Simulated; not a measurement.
# YV2P8K3, PBE: a self-consistent calculation at fixed positions

Program: an electronic-structure code (development build), plane waves with its own PAW datasets. The cell is disordered. It was generated, and needn't be a real material.

## Input

Lengths are in Å, energies in eV and positions fractional. Keys for the starting density, mixing and convergence are left out.

```yaml
crystal:
  lattice:
    - [6.799008, -1.08142, -0.396615]
    - [1.587515, 6.820426, 0.700089]
    - [-0.505313, -0.567276, 7.165598]
  atoms:
    - { symbol: "Y", position: [0.508955, 0.708528, 0.362039] }
    - { symbol: V, position: [0.78576, 5.2e-05, 0.594663] }
    - { symbol: V, position: [0.862358, 0.49555, 0.17329] }
    - { symbol: P, position: [0.253503, 0.4169, 0.209281] }
    - { symbol: P, position: [0.288938, 0.329279, 0.888476] }
    - { symbol: P, position: [0.31416, 0.086958, 0.298274] }
    - { symbol: P, position: [0.330292, 0.942166, 0.647413] }
    - { symbol: P, position: [0.155456, 0.65786, 0.549608] }
    - { symbol: P, position: [0.530446, 0.719085, 0.866578] }
    - { symbol: P, position: [0.583365, 0.289171, 0.383909] }
    - { symbol: P, position: [0.023763, 0.219033, 0.420618] }
    - { symbol: K, position: [0.120554, 0.808702, 0.972313] }
    - { symbol: K, position: [0.66739, 0.094655, 0.02278] }
    - { symbol: K, position: [0.835859, 0.453813, 0.711915] }
kpoints:
  mp_grid: { grid: [3, 3, 3], shift: [0.0, 0.0, 0.5] }
magnetization:
  spin_polarized: false
scf:
  occupations: { method: fermi_dirac }
  lower_state_search: "off"
hamiltonian:
  pseudopotentials: { kind: paw }
  xc: pbe
basis:
  ecutwfc: 420
```

## Result

- Free energy: -20324.9211 eV per cell, -1451.7801 eV per atom (its zero depends on the PAW datasets)
- Energy extrapolated to zero smearing: -20324.5785 eV per cell
- Valence electrons: 104
- k-points at the start of the run: 14
- Spin: not polarised

Electrons near each atom are the smooth valence density's integral over a sphere (radii in Å: Y 1.40, V 1.40, P 1.39, K 1.40). The spheres may overlap, only waves up to 11 Å⁻¹ are summed, and the values aren't ionic charges.

| Atom | Electrons |
|---|---|
| Y 1 | 8.83 |
| V 2 | 11.64 |
| V 3 | 11.67 |
| P 4 | 4.45 |
| P 5 | 4.06 |
| P 6 | 4.46 |
| P 7 | 4.27 |
| P 8 | 4.14 |
| P 9 | 4.19 |
| P 10 | 4.37 |
| P 11 | 4.28 |
| K 12 | 7.90 |
| K 13 | 7.92 |
| K 14 | 7.95 |

Long-wave Fourier components of the smooth valence density, as its integral over the cell times exp(-iG·r), in electrons:

| h k l | d, Å | Re | Im |
|---|---|---|---|
| 0 0 1 | 7.158 | -4.26 | -5.38 |
| 0 1 0 | 7.022 | -2.16 | 2.32 |
| 1 0 0 | 6.836 | 0.85 | 12.2 |
| 1 0 -1 | 5.254 | 5.64 | -7.87 |
| 1 1 0 | 5.068 | -1.21 | -3.85 |
| 0 1 1 | 5.049 | -10.1 | 10.9 |
| 0 1 -1 | 4.977 | -2.37 | -11.0 |
| 1 -1 0 | 4.745 | -15.0 | 3.24 |
| 1 0 1 | 4.683 | 0.15 | -0.06 |
| 1 1 -1 | 4.290 | 4.77 | -1.71 |
| 1 -1 -1 | 4.128 | -2.98 | -12.7 |
| 1 1 1 | 3.998 | -10.7 | 9.47 |
| 1 -1 1 | 3.801 | -9.33 | -12.8 |
| 0 0 2 | 3.579 | 1.92 | -6.52 |

This state isn't known to be the ground state.
